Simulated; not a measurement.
# Tl6PtK2H6, r2SCAN: a self-consistent calculation at fixed positions

Program: an electronic-structure code (development build), plane waves with its own PAW datasets. The cell is a known structure type with other elements put in, at an estimated volume. It was generated, and needn't be a real material.

## Input

Lengths are in Å, energies in eV and positions fractional. Keys for the starting density, mixing and convergence are left out.

```yaml
crystal:
  lattice:
    - [3.774567, 6.537736, 0.0]
    - [-3.774567, 6.537736, 0.0]
    - [0.0, 0.0, 6.156084]
  atoms:
    - { symbol: Tl, position: [0.296, 0.727, 0.256] }
    - { symbol: Tl, position: [0.977, 0.296, 0.256] }
    - { symbol: Tl, position: [0.727, 0.977, 0.256] }
    - { symbol: Tl, position: [0.704, 0.273, 0.744] }
    - { symbol: Tl, position: [0.023, 0.704, 0.744] }
    - { symbol: Tl, position: [0.273, 0.023, 0.744] }
    - { symbol: Pt, position: [0.0, 0.0, 0.0] }
    - { symbol: K, position: [0.3333, 0.3334, 0.0] }
    - { symbol: K, position: [0.6667, 0.6666, 0.0] }
    - { symbol: H, position: [0.346, 0.803, 0.404] }
    - { symbol: H, position: [0.851, 0.346, 0.404] }
    - { symbol: H, position: [0.803, 0.851, 0.404] }
    - { symbol: H, position: [0.654, 0.197, 0.596] }
    - { symbol: H, position: [0.149, 0.654, 0.596] }
    - { symbol: H, position: [0.197, 0.149, 0.596] }
kpoints:
  mp_grid: { grid: [3, 3, 3], shift: [0.0, 0.0, 0.5] }
magnetization:
  spin_polarized: false
scf:
  occupations: { method: gaussian, width: 0.1099 }
  lower_state_search: "off"
hamiltonian:
  pseudopotentials: { kind: paw }
  xc: r2scan
basis:
  ecutwfc: 500
```

## Result

- Free energy: -84439.3108 eV per cell, -5629.2874 eV per atom (its zero depends on the PAW datasets)
- Energy extrapolated to zero smearing: -84439.3002 eV per cell
- Valence electrons: 120
- k-points at the start of the run: 14
- Spin: not polarised

Electrons near each atom are the smooth valence density's integral over a sphere (radii in Å: Tl 1.40, Pt 1.40, K 1.40, H 0.66). The spheres may overlap, only waves up to 11 Å⁻¹ are summed, and the values aren't ionic charges.

| Atom | Electrons |
|---|---|
| Tl 1 | 11.83 |
| Tl 2 | 11.83 |
| Tl 3 | 11.83 |
| Tl 4 | 11.83 |
| Tl 5 | 11.83 |
| Tl 6 | 11.83 |
| Pt 7 | 17.22 |
| K 8 | 7.95 |
| K 9 | 7.95 |
| H 10 | 1.10 |
| H 11 | 1.10 |
| H 12 | 1.10 |
| H 13 | 1.10 |
| H 14 | 1.10 |
| H 15 | 1.10 |

Long-wave Fourier components of the smooth valence density, as its integral over the cell times exp(-iG·r), in electrons:

| h k l | d, Å | Re | Im |
|---|---|---|---|
| 0 1 0 | 6.538 | 21.6 | 0.00 |
| 1 0 0 | 6.538 | 21.6 | 0.00 |
| 1 1 0 | 6.538 | 21.6 | 0.00 |
| 0 0 1 | 6.156 | 24.1 | 0.00 |
| 0 1 1 | 4.482 | 10.9 | 0.00 |
| 0 1 -1 | 4.482 | 2.72 | 0.00 |
| 1 0 1 | 4.482 | 10.9 | 0.00 |
| 1 0 -1 | 4.482 | 2.73 | 0.00 |
| 1 1 1 | 4.482 | 2.73 | 0.00 |
| 1 1 -1 | 4.482 | 10.9 | 0.00 |
| 1 -1 0 | 3.775 | 0.71 | 0.00 |
| 1 2 0 | 3.775 | 0.71 | 0.00 |
| 2 1 0 | 3.775 | 0.71 | 0.00 |
| 0 2 0 | 3.269 | -8.18 | 0.00 |

This state isn't known to be the ground state.
